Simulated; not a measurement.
# Ba2CaOsO6, PBE: a self-consistent calculation at fixed positions

Program: an electronic-structure code (development build), plane waves with its own PAW datasets. The cell is strained, with displaced atoms. It was generated, and needn't be a real material.

## Input

Lengths are in Å, energies in eV and positions fractional. Keys for the starting density, mixing and convergence are left out.

```yaml
crystal:
  lattice:
    - [-0.033973, 4.081124, 4.318023]
    - [4.054838, -0.001505, 4.285556]
    - [4.09278, 4.086598, -0.039447]
  atoms:
    - { symbol: Ba, position: [0.247474, 0.224392, 0.275878] }
    - { symbol: Ba, position: [0.752319, 0.74809, 0.73141] }
    - { symbol: Ca, position: [0.516656, 0.488877, 0.518547] }
    - { symbol: Os, position: [0.992171, 0.974949, 0.009023] }
    - { symbol: O, position: [0.759343, 0.213764, 0.231809] }
    - { symbol: O, position: [0.222505, 0.774857, 0.209433] }
    - { symbol: O, position: [0.229992, 0.748749, 0.757613] }
    - { symbol: O, position: [0.770894, 0.233425, 0.740928] }
    - { symbol: O, position: [0.264158, 0.206494, 0.760268] }
    - { symbol: O, position: [0.703375, 0.778989, 0.213955] }
kpoints:
  mp_grid: { grid: [4, 4, 4], shift: [0.0, 0.5, 0.0] }
magnetization:
  spin_polarized: false
scf:
  occupations: { method: fermi_dirac, width: 0.0318 }
  lower_state_search: "off"
hamiltonian:
  pseudopotentials: { kind: paw }
  xc: pbe
basis:
  ecutwfc: 420
```

## Result

- Free energy: -28511.2231 eV per cell, -2851.1223 eV per atom (its zero depends on the PAW datasets)
- Energy extrapolated to zero smearing: -28511.2078 eV per cell
- Valence electrons: 82
- k-points at the start of the run: 32
- Spin: not polarised

Electrons near each atom are the smooth valence density's integral over a sphere (radii in Å: Ba 1.40, Ca 1.40, Os 1.40, O 0.95). The spheres may overlap, only waves up to 11 Å⁻¹ are summed, and the values aren't ionic charges.

| Atom | Electrons |
|---|---|
| Ba 1 | 7.39 |
| Ba 2 | 7.38 |
| Ca 3 | 9.25 |
| Os 4 | 15.63 |
| O 5 | 5.70 |
| O 6 | 5.77 |
| O 7 | 5.72 |
| O 8 | 5.73 |
| O 9 | 5.59 |
| O 10 | 5.64 |

Long-wave Fourier components of the smooth valence density, as its integral over the cell times exp(-iG·r), in electrons:

| h k l | d, Å | Re | Im |
|---|---|---|---|
| 0 0 1 | 4.836 | 6.40 | 0.69 |
| 1 0 0 | 4.828 | 5.38 | 1.28 |
| 0 1 0 | 4.779 | 10.4 | 1.57 |
| 1 1 1 | 4.777 | 6.30 | 3.21 |
| 1 1 0 | 4.321 | 17.8 | 1.11 |
| 0 1 1 | 4.090 | 18.2 | 1.26 |
| 1 0 1 | 4.085 | 17.8 | -0.66 |
| 1 0 -1 | 2.996 | 12.2 | -0.26 |
| 0 1 -1 | 2.971 | 12.6 | 6.27 |
| 2 1 1 | 2.966 | 12.9 | -1.58 |
| 1 2 1 | 2.946 | 12.4 | -0.76 |
| 1 1 2 | 2.892 | 11.6 | -2.29 |
| 1 -1 0 | 2.889 | 11.2 | -1.64 |
| 1 1 -1 | 2.592 | 2.99 | 1.51 |

This state isn't known to be the ground state.
